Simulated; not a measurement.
# Dy2As4Cu2, a composed functional: a self-consistent calculation at fixed positions

Program: an electronic-structure code (development build), plane waves with its own PAW datasets. The cell is strained, with displaced atoms. It was generated, and needn't be a real material.

## Input

Lengths are in Å, energies in eV and positions fractional. Keys for the starting density, mixing and convergence are left out.

```yaml
crystal:
  lattice:
    - [3.994738, 0.053087, -0.051054]
    - [0.053087, 4.009881, -0.006925]
    - [-0.129436, -0.017556, 10.052192]
  atoms:
    - { symbol: Dy, position: [0.295624, 0.29941, 0.238301] }
    - { symbol: Dy, position: [0.767096, 0.692201, 0.776038] }
    - { symbol: As, position: [0.705391, 0.245544, 0.983989] }
    - { symbol: As, position: [0.285692, 0.732853, 0.02279] }
    - { symbol: As, position: [0.703366, 0.75211, 0.338115] }
    - { symbol: As, position: [0.291053, 0.245615, 0.69586] }
    - { symbol: Cu, position: [0.753126, 0.205039, 0.495779] }
    - { symbol: Cu, position: [0.254033, 0.659725, 0.490994] }
kpoints:
  mp_grid: { grid: [5, 5, 2], shift: [0.5, 0.5, 0.5] }
magnetization:
  spin_polarized: false
scf:
  occupations: { method: fermi_dirac }
  lower_state_search: "off"
hamiltonian:
  pseudopotentials: { kind: paw }
  xc: { exchange: { rpw86: 0.38, pbe: 0.62 }, correlation: pbesol }
basis:
  ecutwfc: 420
```

## Result

- Free energy: -54064.6987 eV per cell, -6758.0873 eV per atom (its zero depends on the PAW datasets)
- Energy extrapolated to zero smearing: -54063.9659 eV per cell
- Valence electrons: 138
- k-points at the start of the run: 25
- Spin: not polarised

Electrons near each atom are the smooth valence density's integral over a sphere (radii in Å: Dy 1.40, As 1.40, Cu 1.40). The spheres may overlap, only waves up to 11 Å⁻¹ are summed, and the values aren't ionic charges.

| Atom | Electrons |
|---|---|
| Dy 1 | 18.00 |
| Dy 2 | 17.95 |
| As 3 | 14.04 |
| As 4 | 14.05 |
| As 5 | 14.27 |
| As 6 | 14.11 |
| Cu 7 | 18.42 |
| Cu 8 | 18.46 |

Long-wave Fourier components of the smooth valence density, as its integral over the cell times exp(-iG·r), in electrons:

| h k l | d, Å | Re | Im |
|---|---|---|---|
| 0 0 1 | 10.050 | -16.3 | -1.01 |
| 0 0 2 | 5.025 | 11.2 | 8.08 |
| 0 1 0 | 4.009 | -14.7 | -2.22 |
| 1 0 0 | 3.993 | -15.1 | 0.24 |
| 1 0 -1 | 3.744 | 8.64 | -6.65 |
| 0 1 -1 | 3.727 | 5.28 | 0.69 |
| 0 1 1 | 3.720 | -1.62 | 0.86 |
| 1 0 1 | 3.678 | -14.2 | 4.90 |
| 0 0 3 | 3.350 | 0.26 | -10.5 |
| 1 0 -2 | 3.166 | 26.0 | 3.60 |
| 0 1 -2 | 3.138 | 20.8 | 3.38 |
| 0 1 2 | 3.129 | -13.7 | 0.77 |
| 1 0 2 | 3.088 | -24.2 | 3.59 |
| 1 1 0 | 2.867 | 4.23 | 16.2 |

This state isn't known to be the ground state.
